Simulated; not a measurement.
# I2Pd2Te2, PBE: a self-consistent calculation at fixed positions

Program: an electronic-structure code (development build), plane waves with its own PAW datasets. The cell is a known structure type with other elements put in, then strained and with its atoms displaced. It was generated, and needn't be a real material.

## Input

Lengths are in Å, energies in eV and positions fractional. Keys for the starting density, mixing and convergence are left out.

```yaml
crystal:
  lattice:
    - [5.980875, 0.117295, -0.002939]
    - [0.1006, 5.112331, 0.097862]
    - [-0.003393, 0.131756, 6.998023]
  atoms:
    - { symbol: I, position: [0.232646, 0.526994, 0.699542] }
    - { symbol: I, position: [0.779712, 0.502765, 0.287606] }
    - { symbol: Pd, position: [0.007926, 0.011898, 0.003974] }
    - { symbol: Pd, position: [0.524489, 0.975316, 0.025237] }
    - { symbol: Te, position: [0.239628, 0.991621, 0.260768] }
    - { symbol: Te, position: [0.750692, 0.004271, 0.732983] }
kpoints:
  mp_grid: { grid: [3, 4, 3], shift: [0.0, 0.0, 0.5] }
magnetization:
  spin_polarized: false
scf:
  occupations: { method: fermi_dirac }
  lower_state_search: "off"
hamiltonian:
  pseudopotentials: { kind: paw }
  xc: pbe
basis:
  ecutwfc: 420
```

## Result

- Free energy: -42928.7578 eV per cell, -7154.7930 eV per atom (its zero depends on the PAW datasets)
- Energy extrapolated to zero smearing: -42928.6432 eV per cell
- Valence electrons: 102
- k-points at the start of the run: 19
- Spin: not polarised

Electrons near each atom are the smooth valence density's integral over a sphere (radii in Å: I 1.40, Pd 1.40, Te 1.40). The spheres may overlap, only waves up to 11 Å⁻¹ are summed, and the values aren't ionic charges.

| Atom | Electrons |
|---|---|
| I 1 | 14.92 |
| I 2 | 14.92 |
| Pd 3 | 17.45 |
| Pd 4 | 17.33 |
| Te 5 | 14.31 |
| Te 6 | 14.14 |

Long-wave Fourier components of the smooth valence density, as its integral over the cell times exp(-iG·r), in electrons:

| h k l | d, Å | Re | Im |
|---|---|---|---|
| 0 0 1 | 6.994 | 21.9 | -3.36 |
| 1 0 0 | 5.977 | 5.41 | 1.52 |
| 0 1 0 | 5.107 | 28.5 | 4.14 |
| 1 0 -1 | 4.549 | -1.85 | 1.89 |
| 1 0 1 | 4.539 | 0.35 | 2.21 |
| 0 1 1 | 4.201 | 32.3 | -1.80 |
| 0 1 -1 | 4.052 | 32.9 | 2.49 |
| 1 1 0 | 3.960 | -0.15 | -1.42 |
| 1 -1 0 | 3.809 | -4.81 | 4.16 |
| 0 0 2 | 3.497 | -14.6 | -7.08 |
| 1 1 1 | 3.488 | -42.1 | 0.71 |
| 1 1 -1 | 3.405 | 42.0 | -6.55 |
| 1 -1 -1 | 3.388 | 42.8 | 2.78 |
| 1 -1 1 | 3.304 | -37.9 | 3.02 |

This state isn't known to be the ground state.
